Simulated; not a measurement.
# Ge4Se8Sn, a composed functional: a self-consistent calculation at fixed positions

Program: an electronic-structure code (development build), plane waves with its own PAW datasets. The cell is a crystal's, with a point defect. It was generated, and needn't be a real material.

## Input

Lengths are in Å, energies in eV and positions fractional. Keys for the starting density, mixing and convergence are left out.

```yaml
crystal:
  lattice:
    - [0.111369, 6.334267, 5.825791]
    - [4.997452, -3.147001, 2.984278]
    - [4.894686, 3.153936, -2.807346]
  atoms:
    - { symbol: Ge, position: [0.13463, 0.121446, 0.875663] }
    - { symbol: Ge, position: [0.626409, 0.611092, 0.377988] }
    - { symbol: Ge, position: [0.379746, 0.370338, 0.621016] }
    - { symbol: Ge, position: [0.856969, 0.871991, 0.164688] }
    - { symbol: Se, position: [0.118623, 0.008055, 0.226882] }
    - { symbol: Se, position: [0.614238, 0.520404, 0.738203] }
    - { symbol: Se, position: [0.390004, 0.486543, 0.285616] }
    - { symbol: Se, position: [0.900278, 0.996422, 0.768658] }
    - { symbol: Se, position: [0.15046, 0.47889, 0.767505] }
    - { symbol: Se, position: [0.651454, 0.970688, 0.264421] }
    - { symbol: Se, position: [0.353545, 0.011382, 0.757576] }
    - { symbol: Se, position: [0.839024, 0.521364, 0.23647] }
    - { symbol: Sn, position: [0.212347, 0.733151, 0.062661] }
kpoints:
  mp_grid: { grid: [2, 3, 3], shift: [0.0, 0.0, 0.0] }
magnetization:
  spin_polarized: false
scf:
  occupations: { method: fermi_dirac }
  lower_state_search: "off"
hamiltonian:
  pseudopotentials: { kind: paw }
  xc: { exchange: { slater: 0.75, b88: 0.25 }, correlation: pbesol }
basis:
  ecutwfc: 420
```

## Result

- Free energy: -65835.4430 eV per cell, -5064.2648 eV per atom (its zero depends on the PAW datasets)
- Energy extrapolated to zero smearing: -65835.3814 eV per cell
- Valence electrons: 198
- k-points at the start of the run: 10
- Spin: not polarised

Electrons near each atom are the smooth valence density's integral over a sphere (radii in Å: Ge 1.40, Se 1.40, Sn 1.40). The spheres may overlap, only waves up to 11 Å⁻¹ are summed, and the values aren't ionic charges.

| Atom | Electrons |
|---|---|
| Ge 1 | 13.60 |
| Ge 2 | 13.59 |
| Ge 3 | 13.43 |
| Ge 4 | 13.65 |
| Se 5 | 15.26 |
| Se 6 | 15.00 |
| Se 7 | 15.27 |
| Se 8 | 14.94 |
| Se 9 | 15.11 |
| Se 10 | 15.39 |
| Se 11 | 15.23 |
| Se 12 | 15.25 |
| Sn 13 | 12.47 |

Long-wave Fourier components of the smooth valence density, as its integral over the cell times exp(-iG·r), in electrons:

| h k l | d, Å | Re | Im |
|---|---|---|---|
| 1 0 0 | 8.573 | 0.41 | -11.9 |
| 0 1 0 | 6.541 | -1.66 | 13.2 |
| 0 0 1 | 6.376 | 10.0 | -6.00 |
| 1 0 1 | 5.327 | 64.2 | -13.5 |
| 1 -1 0 | 5.321 | 56.1 | -3.47 |
| 1 1 0 | 5.088 | 11.7 | 0.18 |
| 0 1 1 | 4.944 | 57.8 | 9.45 |
| 1 0 -1 | 4.929 | 0.15 | -12.0 |
| 1 1 1 | 4.335 | 10.3 | -4.20 |
| 2 0 0 | 4.287 | -20.8 | -6.04 |
| 0 1 -1 | 4.263 | -5.34 | 8.41 |
| 1 -1 -1 | 4.232 | -12.4 | -3.74 |
| 1 -1 1 | 3.952 | -13.8 | -2.01 |
| 2 0 1 | 3.699 | -11.6 | 2.27 |

This state isn't known to be the ground state.
